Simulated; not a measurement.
# Br4Nb10Si2, r2SCAN: a self-consistent calculation at fixed positions

Program: an electronic-structure code (development build), plane waves with its own PAW datasets. The cell is a known structure type with other elements put in, then strained and with its atoms displaced. It was generated, and needn't be a real material.

## Input

Lengths are in Å, energies in eV and positions fractional. Keys for the starting density, mixing and convergence are left out.

```yaml
crystal:
  lattice:
    - [0.035056, 6.8795, -0.002248]
    - [6.926685, 0.035056, 0.004263]
    - [3.476912, 3.459365, -6.483263]
  atoms:
    - { symbol: Br, position: [0.872729, 0.381739, 0.99995] }
    - { symbol: Br, position: [0.37137, 0.13205, 0.99544] }
    - { symbol: Br, position: [0.118452, 0.626397, 0.995287] }
    - { symbol: Br, position: [0.624569, 0.874892, 0.001436] }
    - { symbol: Nb, position: [0.999749, 0.998662, 0.000895] }
    - { symbol: Nb, position: [0.495435, 0.499587, 0.998905] }
    - { symbol: Nb, position: [0.801953, 0.296178, 0.713451] }
    - { symbol: Nb, position: [0.304839, 0.483697, 0.706041] }
    - { symbol: Nb, position: [0.480277, 0.979889, 0.714047] }
    - { symbol: Nb, position: [0.981509, 0.799935, 0.715264] }
    - { symbol: Nb, position: [0.687501, 0.513733, 0.294263] }
    - { symbol: Nb, position: [0.196329, 0.692481, 0.287514] }
    - { symbol: Nb, position: [0.020802, 0.19918, 0.27957] }
    - { symbol: Nb, position: [0.516046, 0.020043, 0.285114] }
    - { symbol: Si, position: [0.247295, 0.246373, 0.495288] }
    - { symbol: Si, position: [0.748295, 0.752656, 0.501992] }
kpoints:
  mp_grid: { grid: [3, 3, 3], shift: [0.0, 0.0, 0.5] }
magnetization:
  spin_polarized: false
scf:
  occupations: { method: fermi_dirac }
  lower_state_search: "off"
hamiltonian:
  pseudopotentials: { kind: paw }
  xc: r2scan
basis:
  ecutwfc: 500
```

## Result

- Free energy: -58076.0880 eV per cell, -3629.7555 eV per atom (its zero depends on the PAW datasets)
- Energy extrapolated to zero smearing: -58075.7971 eV per cell
- Valence electrons: 166
- k-points at the start of the run: 14
- Spin: not polarised

Electrons near each atom are the smooth valence density's integral over a sphere (radii in Å: Br 1.40, Nb 1.40, Si 1.40). The spheres may overlap, only waves up to 11 Å⁻¹ are summed, and the values aren't ionic charges.

| Atom | Electrons |
|---|---|
| Br 1 | 6.65 |
| Br 2 | 6.62 |
| Br 3 | 6.66 |
| Br 4 | 6.61 |
| Nb 5 | 11.33 |
| Nb 6 | 11.33 |
| Nb 7 | 11.13 |
| Nb 8 | 11.14 |
| Nb 9 | 11.13 |
| Nb 10 | 11.17 |
| Nb 11 | 11.13 |
| Nb 12 | 11.11 |
| Nb 13 | 11.16 |
| Nb 14 | 11.13 |
| Si 15 | 3.19 |
| Si 16 | 3.16 |

Long-wave Fourier components of the smooth valence density, as its integral over the cell times exp(-iG·r), in electrons:

| h k l | d, Å | Re | Im |
|---|---|---|---|
| 0 0 1 | 6.484 | 17.8 | 0.17 |
| 0 1 0 | 6.113 | -0.45 | -0.31 |
| 0 1 1 | 6.106 | -0.02 | 0.25 |
| 1 0 1 | 6.079 | 0.52 | 0.23 |
| 1 0 0 | 6.075 | -0.58 | -0.74 |
| 1 1 1 | 4.906 | -7.94 | 0.12 |
| 1 -1 0 | 4.856 | -6.83 | 0.18 |
| 1 1 0 | 3.913 | 10.4 | 0.88 |
| 1 1 2 | 3.912 | 10.1 | 0.02 |
| 1 -1 1 | 3.889 | 10.5 | -0.68 |
| 1 -1 -1 | 3.885 | 9.91 | 0.44 |
| 0 1 -1 | 3.669 | 1.56 | -0.50 |
| 0 1 2 | 3.665 | -1.54 | -0.20 |
| 1 0 2 | 3.661 | -0.51 | -0.46 |

This state isn't known to be the ground state.
